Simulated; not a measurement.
# Fe4Cl4O4, r2SCAN: a self-consistent calculation at fixed positions

Program: an electronic-structure code (development build), plane waves with its own PAW datasets. The cell matches entry 2106381 of the Crystallography Open Database, at 0.976 times its volume per atom.

## Input

Lengths are in Å, energies in eV and positions fractional. Keys for the starting density, mixing and convergence are left out.

```yaml
crystal:
  lattice:
    - [3.74946402, 7.85304409, 0.0]
    - [0.0, 7.85304409, 3.27532545]
    - [3.74946402, 0.0, 3.27532545]
  atoms:
    - { symbol: Fe, position: [0.30784, 0.80784, 0.94216], spin: 4.0 }
    - { symbol: Fe, position: [0.80784, 0.30784, 0.44216], spin: 4.0 }
    - { symbol: Fe, position: [0.19216, 0.69216, 0.55784], spin: 4.0 }
    - { symbol: Fe, position: [0.69216, 0.19216, 0.05784], spin: 4.0 }
    - { symbol: Cl, position: [0.165015, 0.165015, 0.084985] }
    - { symbol: Cl, position: [0.665015, 0.665015, 0.584985] }
    - { symbol: Cl, position: [0.334985, 0.334985, 0.415015] }
    - { symbol: Cl, position: [0.834985, 0.834985, 0.915015] }
    - { symbol: O, position: [0.47584, 0.47584, 0.77416] }
    - { symbol: O, position: [0.97584, 0.97584, 0.27416] }
    - { symbol: O, position: [0.02416, 0.02416, 0.72584] }
    - { symbol: O, position: [0.52416, 0.52416, 0.22584] }
kpoints:
  mp_grid: { grid: [4, 4, 4], shift: [0.5, 0.5, 0.0] }
magnetization:
  spin_polarized: true
scf:
  occupations: { method: fermi_dirac }
hamiltonian:
  pseudopotentials: { kind: paw }
  xc: r2scan
basis:
  ecutwfc: 500
```

## Result

- Free energy: -24558.6155 eV per cell, -2046.5513 eV per atom (its zero depends on the PAW datasets)
- Energy extrapolated to zero smearing: -24558.6147 eV per cell
- Valence electrons: 116
- k-points at the start of the run: 32 (the crystal's symmetry wasn't imposed)
- Spin: collinear
- Total spin moment of the cell: about 0.0 μB

Electrons near each atom are the smooth valence density's integral over a sphere (radii in Å: Fe 1.40, Cl 1.28, O 0.95). The spheres may overlap, only waves up to 11 Å⁻¹ are summed, and the values aren't ionic charges. The spin moments are the program's own, from other spheres that don't overlap.

| Atom | Electrons | Spin moment, μB |
|---|---|---|
| Fe 1 | 15.71 | 3.74 |
| Fe 2 | 15.71 | -3.74 |
| Fe 3 | 15.71 | -3.74 |
| Fe 4 | 15.71 | 3.74 |
| Cl 5 | 6.27 | 0.00 |
| Cl 6 | 6.27 | 0.00 |
| Cl 7 | 6.27 | 0.00 |
| Cl 8 | 6.27 | 0.00 |
| O 9 | 5.77 | 0.00 |
| O 10 | 5.77 | 0.00 |
| O 11 | 5.77 | 0.00 |
| O 12 | 5.77 | 0.00 |

Long-wave Fourier components of the smooth valence density, as its integral over the cell times exp(-iG·r), in electrons:

| h k l | d, Å | Re | Im |
|---|---|---|---|
| 1 1 0 | 7.853 | 54.3 | 0.00 |
| 2 2 0 | 3.926 | 12.5 | 0.00 |
| 2 1 1 | 3.384 | -40.0 | 0.00 |
| 0 1 -1 | 3.384 | 40.0 | 0.00 |
| 1 0 -1 | 3.023 | -22.6 | 0.00 |
| 1 2 1 | 3.023 | 22.6 | 0.00 |
| 3 2 1 | 2.712 | -22.5 | 0.00 |
| 1 2 -1 | 2.712 | 22.5 | 0.00 |
| 3 3 0 | 2.618 | -2.42 | 0.00 |
| 2 1 -1 | 2.515 | -57.6 | 0.00 |
| 2 3 1 | 2.515 | 57.6 | 0.00 |
| 1 1 2 | 2.467 | 14.2 | 0.00 |
| 1 -1 0 | 2.467 | -14.2 | 0.00 |
| 2 0 0 | 2.353 | -18.7 | 0.00 |

This state isn't known to be the ground state.
